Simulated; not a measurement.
# SnLiAu2, PBE: a self-consistent calculation at fixed positions

Program: an electronic-structure code (development build), plane waves with its own PAW datasets. The cell is a known structure type with other elements put in, then strained and with its atoms displaced. It was generated, and needn't be a real material.

## Input

Lengths are in Å, energies in eV and positions fractional. Keys for the starting density, mixing and convergence are left out.

```yaml
crystal:
  lattice:
    - [-0.002386, 3.27388, 3.268377]
    - [3.266988, 0.005038, 3.260953]
    - [3.270111, 3.269579, 0.001915]
  atoms:
    - { symbol: Sn, position: [0.923498, 0.985866, 0.079155] }
    - { symbol: Li, position: [0.489209, 0.461677, 0.512285] }
    - { symbol: Au, position: [0.275187, 0.226879, 0.245068] }
    - { symbol: Au, position: [0.799068, 0.730074, 0.751514] }
kpoints:
  mp_grid: { grid: [5, 5, 5], shift: [0.5, 0.5, 0.5] }
magnetization:
  spin_polarized: false
scf:
  occupations: { method: cold, width: 0.0117 }
  lower_state_search: "off"
hamiltonian:
  pseudopotentials: { kind: paw }
  xc: pbe
basis:
  ecutwfc: 420
```

## Result

- Free energy: -32528.3362 eV per cell, -8132.0840 eV per atom (its zero depends on the PAW datasets)
- Energy extrapolated to zero smearing: -32528.3362 eV per cell
- Valence electrons: 55
- k-points at the start of the run: 63
- Spin: not polarised

Electrons near each atom are the smooth valence density's integral over a sphere (radii in Å: Sn 1.40, Li 1.40, Au 1.40). The spheres may overlap, only waves up to 11 Å⁻¹ are summed, and the values aren't ionic charges.

| Atom | Electrons |
|---|---|
| Sn 1 | 12.49 |
| Li 2 | 2.87 |
| Au 3 | 17.95 |
| Au 4 | 17.94 |

Long-wave Fourier components of the smooth valence density, as its integral over the cell times exp(-iG·r), in electrons:

| h k l | d, Å | Re | Im |
|---|---|---|---|
| 1 0 0 | 3.779 | 8.45 | 3.80 |
| 1 1 1 | 3.775 | 4.69 | 0.45 |
| 0 0 1 | 3.772 | 6.93 | -4.41 |
| 0 1 0 | 3.767 | 7.84 | 0.39 |
| 0 1 1 | 3.270 | -14.9 | -6.85 |
| 1 0 1 | 3.269 | -13.7 | 5.39 |
| 1 1 0 | 3.264 | -15.7 | 7.82 |
| 2 1 1 | 2.313 | 23.2 | -1.73 |
| 1 1 2 | 2.312 | 24.6 | -3.65 |
| 1 0 -1 | 2.312 | 22.0 | 1.12 |
| 1 -1 0 | 2.312 | 23.6 | -4.22 |
| 1 2 1 | 2.308 | 24.9 | 2.55 |
| 0 1 -1 | 2.306 | 24.0 | 6.09 |
| 2 0 1 | 1.973 | 1.04 | 3.22 |

This state isn't known to be the ground state.
